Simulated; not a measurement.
# K4Ag2As, HSE06: a self-consistent calculation at fixed positions

Program: an electronic-structure code (development build), plane waves with its own PAW datasets. The cell is a crystal's, with a point defect. It was generated, and needn't be a real material.

## Input

Lengths are in Å, energies in eV and positions fractional. Keys for the starting density, mixing and convergence are left out.

```yaml
crystal:
  lattice:
    - [5.365825, 4.133618, -0.072261]
    - [5.173988, -3.890916, -0.017048]
    - [0.053657, 0.041968, -6.068515]
  atoms:
    - { symbol: K, position: [0.681847, 0.968744, 0.750584] }
    - { symbol: K, position: [0.310074, 0.030966, 0.250524] }
    - { symbol: K, position: [0.960672, 0.686074, 0.253809] }
    - { symbol: K, position: [0.029007, 0.313289, 0.741826] }
    - { symbol: Ag, position: [0.496255, 0.499916, 0.005222] }
    - { symbol: Ag, position: [0.502053, 0.501396, 0.509113] }
    - { symbol: As, position: [0.752244, 0.245043, 0.244684] }
kpoints:
  mp_grid: { grid: [2, 2, 2], shift: [0, 0, 0] }
magnetization:
  spin_polarized: false
scf:
  occupations: { method: fermi_dirac }
hamiltonian:
  pseudopotentials: { kind: paw }
  xc: hse06
basis:
  ecutwfc: 420
```

## Result

The hybrid ran on the mesh above. Its free energy and density were then corrected to a 3×3×3 mesh, by adding the change that a PBE run showed between the two meshes.

- Free energy: -26199.9974 eV per cell, -3742.8568 eV per atom (its zero depends on the PAW datasets)
- Valence electrons: 89
- k-points at the start of the run: 8
- Spin: not polarised

Electrons near each atom are the smooth valence density's integral over a sphere (radii in Å: K 1.40, Ag 1.40, As 1.40). The spheres may overlap, only waves up to 11 Å⁻¹ are summed, and the values aren't ionic charges.

| Atom | Electrons |
|---|---|
| K 1 | 7.83 |
| K 2 | 7.83 |
| K 3 | 7.83 |
| K 4 | 7.83 |
| Ag 5 | 18.01 |
| Ag 6 | 18.00 |
| As 7 | 13.99 |

Long-wave Fourier components of the smooth valence density, as its integral over the cell times exp(-iG·r), in electrons:

| h k l | d, Å | Re | Im |
|---|---|---|---|
| 1 0 0 | 6.528 | -25.6 | 13.9 |
| 0 1 0 | 6.240 | -25.1 | -13.5 |
| 0 0 1 | 6.067 | -0.08 | -13.1 |
| 1 1 0 | 5.265 | 30.3 | -0.22 |
| 1 0 1 | 4.492 | 2.77 | -1.02 |
| 1 0 -1 | 4.398 | -3.74 | 0.81 |
| 0 1 -1 | 4.351 | 3.21 | 0.48 |
| 0 1 1 | 4.349 | -2.85 | -1.25 |
| 1 1 1 | 4.010 | 0.79 | -10.4 |
| 1 -1 0 | 4.009 | 13.1 | 0.91 |
| 1 1 -1 | 3.944 | 0.56 | 12.1 |
| 1 -1 1 | 3.365 | -21.4 | 10.7 |
| 1 -1 -1 | 3.325 | 20.7 | -10.1 |
| 2 1 0 | 3.272 | -40.5 | 9.43 |

This state isn't known to be the ground state.
